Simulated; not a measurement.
# Pb2Pd2O4, PBE +U with spin-orbit coupling: a self-consistent calculation at fixed positions

Program: an electronic-structure code (development build), plane waves with its own PAW datasets. The cell is strained, with displaced atoms. It was generated, and needn't be a real material.

## Input

Lengths are in Å, energies in eV and positions fractional. Keys for the starting density, mixing and convergence are left out.

```yaml
crystal:
  lattice:
    - [0.087149, 0.045941, 4.474891]
    - [4.78971, -2.734217, 2.298975]
    - [4.670688, 2.679023, -2.122059]
  atoms:
    - { symbol: Pb, position: [0.043034, 0.728115, 0.244152] }
    - { symbol: Pb, position: [0.957598, 0.253919, 0.737481] }
    - { symbol: Pd, position: [0.512469, 0.983737, 0.496729], spin: 1, spin_axis: [0.80702, 0.46289, -0.36666] }
    - { symbol: Pd, position: [0.490865, 0.514904, 0.004709], spin: 1, spin_axis: [0.80702, 0.46289, -0.36666] }
    - { symbol: O, position: [0.007504, 0.346564, 0.352957] }
    - { symbol: O, position: [0.441077, 0.164718, 0.115513] }
    - { symbol: O, position: [0.976972, 0.682242, 0.642854] }
    - { symbol: O, position: [0.512883, 0.870298, 0.827156] }
kpoints:
  mp_grid: { grid: [5, 4, 4], shift: [0.5, 0.5, 0.5] }
magnetization:
  noncollinear: true
  spin_orbit: true
scf:
  occupations: { method: cold, width: 0.1741 }
hamiltonian:
  pseudopotentials: { kind: paw_fr }
  xc: pbe
  hubbard:
    projectors: all-electron-ortho-atomic
    sites: [{ species: Pd, l: d, u: 2.18, j: 0.79 }]
basis:
  ecutwfc: 420
```

## Result

- Free energy: -40103.0215 eV per cell, -5012.8777 eV per atom (its zero depends on the PAW datasets)
- Energy extrapolated to zero smearing: -40103.0221 eV per cell
- Valence electrons: 88
- k-points at the start of the run: 80
- Spin: spinor wavefunctions, with every site's spin moment under 0.01 μB

Electrons near each atom are the smooth valence density's integral over a sphere (radii in Å: Pb 1.40, Pd 1.40, O 0.95). The spheres may overlap, only waves up to 11 Å⁻¹ are summed, and the values aren't ionic charges.

| Atom | Electrons |
|---|---|
| Pb 1 | 12.02 |
| Pb 2 | 12.06 |
| Pd 3 | 18.27 |
| Pd 4 | 17.43 |
| O 5 | 5.67 |
| O 6 | 5.64 |
| O 7 | 5.74 |
| O 8 | 5.72 |

Eigenvalues of the Hubbard occupation matrices (spin and orbital together):

- Pd 3 4d: 0.52 0.52 0.91 0.91 0.96 0.96 0.97 0.97 0.98 0.98
- Pd 4 4d: 0.55 0.55 0.91 0.91 0.98 0.98 0.99 0.99 0.99 0.99

Long-wave Fourier components of the smooth valence density, as the integral over the cell of the density times exp(-iG·r), in electrons:

| h k l | d, Å | Re | Im |
|---|---|---|---|
| 0 1 0 | 4.752 | -0.59 | 2.56 |
| 0 1 1 | 4.727 | -15.5 | 2.49 |
| 0 0 1 | 4.702 | -0.46 | 0.31 |
| 1 1 0 | 4.104 | -9.95 | -0.65 |
| 1 0 -1 | 3.984 | -5.01 | -2.89 |
| 1 0 0 | 3.494 | -8.87 | -0.66 |
| 1 1 -1 | 3.425 | 8.98 | 0.86 |
| 1 1 1 | 2.840 | 33.5 | 1.45 |
| 1 2 0 | 2.824 | -38.8 | -0.98 |
| 1 -1 -1 | 2.781 | 34.2 | -1.87 |
| 0 2 1 | 2.744 | -1.36 | -6.13 |
| 0 1 -1 | 2.729 | -18.7 | -3.41 |
| 1 0 -2 | 2.726 | -33.4 | 0.72 |
| 0 1 2 | 2.715 | 1.12 | 0.86 |

This state isn't known to be the ground state.
